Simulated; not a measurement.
# Sb2Bi2, PBE: a self-consistent calculation at fixed positions

Program: an electronic-structure code (development build), plane waves with its own PAW datasets. The cell is a known structure type with other elements put in, then strained and with its atoms displaced. It was generated, and needn't be a real material.

## Input

Lengths are in Å, energies in eV and positions fractional. Keys for the starting density, mixing and convergence are left out.

```yaml
crystal:
  lattice:
    - [2.481008, 4.320523, -0.001487]
    - [-2.609669, 4.394806, 0.027807]
    - [-0.047226, 0.024498, 8.003329]
  atoms:
    - { symbol: Sb, position: [0.325401, 0.338603, 0.352379] }
    - { symbol: Sb, position: [0.690969, 0.634072, 0.882484] }
    - { symbol: Bi, position: [0.322577, 0.350028, 0.015134] }
    - { symbol: Bi, position: [0.644536, 0.655688, 0.495791] }
kpoints:
  mp_grid: { grid: [4, 4, 3], shift: [0.5, 0.0, 0.0] }
magnetization:
  spin_polarized: false
scf:
  occupations: { method: fermi_dirac }
  lower_state_search: "off"
hamiltonian:
  pseudopotentials: { kind: paw }
  xc: pbe
basis:
  ecutwfc: 420
```

## Result

- Free energy: -37761.0565 eV per cell, -9440.2641 eV per atom (its zero depends on the PAW datasets)
- Energy extrapolated to zero smearing: -37761.0433 eV per cell
- Valence electrons: 60
- k-points at the start of the run: 24
- Spin: not polarised

Electrons near each atom are the smooth valence density's integral over a sphere (radii in Å: Sb 1.40, Bi 1.40). The spheres may overlap, only waves up to 11 Å⁻¹ are summed, and the values aren't ionic charges.

| Atom | Electrons |
|---|---|
| Sb 1 | 13.10 |
| Sb 2 | 13.02 |
| Bi 3 | 12.87 |
| Bi 4 | 12.74 |

Long-wave Fourier components of the smooth valence density, as its integral over the cell times exp(-iG·r), in electrons:

| h k l | d, Å | Re | Im |
|---|---|---|---|
| 0 0 1 | 8.003 | 1.87 | -3.36 |
| 0 1 0 | 4.451 | -26.1 | -0.97 |
| 1 1 0 | 4.356 | -19.3 | -1.08 |
| 1 0 0 | 4.339 | -20.5 | -0.70 |
| 0 0 2 | 4.001 | 18.0 | 19.8 |
| 0 1 1 | 3.912 | -15.3 | -4.49 |
| 0 1 -1 | 3.869 | 10.9 | -5.32 |
| 1 1 1 | 3.836 | 12.4 | 7.22 |
| 1 0 -1 | 3.826 | 16.5 | -5.42 |
| 1 1 -1 | 3.817 | -15.9 | 3.92 |
| 1 0 1 | 3.804 | -13.0 | -1.73 |
| 0 1 2 | 2.995 | -9.06 | -6.72 |
| 0 1 -2 | 2.957 | -7.18 | 12.5 |
| 1 1 2 | 2.955 | -2.87 | -11.2 |

This state isn't known to be the ground state.
